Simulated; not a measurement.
# Ga16Sb16In, a composed functional: a self-consistent calculation at fixed positions

Program: an electronic-structure code (development build), plane waves with its own PAW datasets. The cell is a crystal's, with a point defect. It was generated, and needn't be a real material.

## Input

Lengths are in Å, energies in eV and positions fractional. Keys for the starting density, mixing and convergence are left out.

```yaml
crystal:
  lattice:
    - [-3.21484, 5.90357, 3.028602]
    - [5.849656, -6.114451, 11.956146]
    - [6.156833, 5.898043, -0.261793]
  atoms:
    - { symbol: Ga, position: [0.008893, 0.003231, 0.001384] }
    - { symbol: Ga, position: [0.000299, 0.001468, 0.496519] }
    - { symbol: Ga, position: [0.007144, 0.258819, 0.249478] }
    - { symbol: Ga, position: [0.998754, 0.245263, 0.755208] }
    - { symbol: Ga, position: [0.006212, 0.4944, 0.496715] }
    - { symbol: Ga, position: [0.003632, 0.511212, 0.004221] }
    - { symbol: Ga, position: [0.001765, 0.762386, 0.738245] }
    - { symbol: Ga, position: [0.000509, 0.757139, 0.247752] }
    - { symbol: Ga, position: [0.510584, 0.629463, 0.631557] }
    - { symbol: Ga, position: [0.503229, 0.627659, 0.121722] }
    - { symbol: Ga, position: [0.495339, 0.878645, 0.887304] }
    - { symbol: Ga, position: [0.504945, 0.879336, 0.370771] }
    - { symbol: Ga, position: [0.501237, 0.128737, 0.114582] }
    - { symbol: Ga, position: [0.496983, 0.130719, 0.629575] }
    - { symbol: Ga, position: [0.506758, 0.375109, 0.360199] }
    - { symbol: Ga, position: [0.507705, 0.377014, 0.87799] }
    - { symbol: Sb, position: [0.126929, 0.34739, 0.460622] }
    - { symbol: Sb, position: [0.117064, 0.344387, 0.971935] }
    - { symbol: Sb, position: [0.127062, 0.598621, 0.718324] }
    - { symbol: Sb, position: [0.120649, 0.601795, 0.221599] }
    - { symbol: Sb, position: [0.116494, 0.847431, 0.972889] }
    - { symbol: Sb, position: [0.111391, 0.847313, 0.464243] }
    - { symbol: Sb, position: [0.120291, 0.089753, 0.206128] }
    - { symbol: Sb, position: [0.128721, 0.090663, 0.722532] }
    - { symbol: Sb, position: [0.639367, 0.716805, 0.852524] }
    - { symbol: Sb, position: [0.621556, 0.717797, 0.347825] }
    - { symbol: Sb, position: [0.623932, 0.967231, 0.088631] }
    - { symbol: Sb, position: [0.619016, 0.962612, 0.580324] }
    - { symbol: Sb, position: [0.622971, 0.227747, 0.353066] }
    - { symbol: Sb, position: [0.623454, 0.217438, 0.852623] }
    - { symbol: Sb, position: [0.618062, 0.470812, 0.602018] }
    - { symbol: Sb, position: [0.624724, 0.469681, 0.098286] }
    - { symbol: In, position: [0.342155, 0.500057, 0.933239] }
kpoints:
  mp_grid: { grid: [3, 2, 2], shift: [0.0, 0.0, 0.0] }
magnetization:
  spin_polarized: false
scf:
  occupations: { method: fermi_dirac }
  lower_state_search: "off"
hamiltonian:
  pseudopotentials: { kind: paw }
  xc: { exchange: r2scan, correlation: pbesol }
basis:
  ecutwfc: 500
```

## Result

- Free energy: -170482.7190 eV per cell, -5166.1430 eV per atom (its zero depends on the PAW datasets)
- Energy extrapolated to zero smearing: -170482.6395 eV per cell
- Valence electrons: 461
- k-points at the start of the run: 8
- Spin: not polarised

Electrons near each atom are the smooth valence density's integral over a sphere (radii in Å: Ga 1.40, Sb 1.40, In 1.40). The spheres may overlap, only waves up to 11 Å⁻¹ are summed, and the values aren't ionic charges.

| Atom | Electrons |
|---|---|
| Ga 1 | 12.34 |
| Ga 2 | 12.15 |
| Ga 3 | 12.18 |
| Ga 4 | 12.09 |
| Ga 5 | 12.14 |
| Ga 6 | 12.32 |
| Ga 7 | 12.16 |
| Ga 8 | 12.25 |
| Ga 9 | 12.19 |
| Ga 10 | 12.26 |
| Ga 11 | 12.13 |
| Ga 12 | 12.21 |
| Ga 13 | 12.11 |
| Ga 14 | 12.12 |
| Ga 15 | 12.23 |
| Ga 16 | 12.42 |
| Sb 17 | 13.32 |
| Sb 18 | 13.41 |
| Sb 19 | 13.23 |
| Sb 20 | 13.30 |
| Sb 21 | 13.33 |
| Sb 22 | 13.34 |
| Sb 23 | 13.30 |
| Sb 24 | 13.32 |
| Sb 25 | 13.31 |
| Sb 26 | 13.29 |
| Sb 27 | 13.32 |
| Sb 28 | 13.26 |
| Sb 29 | 13.27 |
| Sb 30 | 13.36 |
| Sb 31 | 13.27 |
| Sb 32 | 13.39 |
| In 33 | 11.94 |

Long-wave Fourier components of the smooth valence density, as its integral over the cell times exp(-iG·r), in electrons:

| h k l | d, Å | Re | Im |
|---|---|---|---|
| 0 1 0 | 14.425 | -11.0 | 1.76 |
| 0 0 1 | 8.308 | 15.3 | 1.35 |
| 0 1 1 | 7.244 | -8.51 | -4.28 |
| 0 2 0 | 7.213 | 11.0 | 3.90 |
| 0 1 -1 | 7.155 | -9.53 | 1.73 |
| 1 0 0 | 7.075 | -4.92 | -8.17 |
| 1 -1 0 | 6.833 | 10.7 | 4.40 |
| 1 0 1 | 6.109 | -3.02 | -12.5 |
| 1 1 0 | 5.960 | 7.21 | 9.06 |
| 1 -1 1 | 5.926 | 3.79 | 10.5 |
| 1 -2 0 | 5.550 | -3.79 | -14.3 |
| 0 2 1 | 5.486 | 17.4 | -0.34 |
| 0 2 -1 | 5.408 | 3.61 | -9.10 |
| 1 1 1 | 5.366 | 3.39 | 8.77 |

This state isn't known to be the ground state.
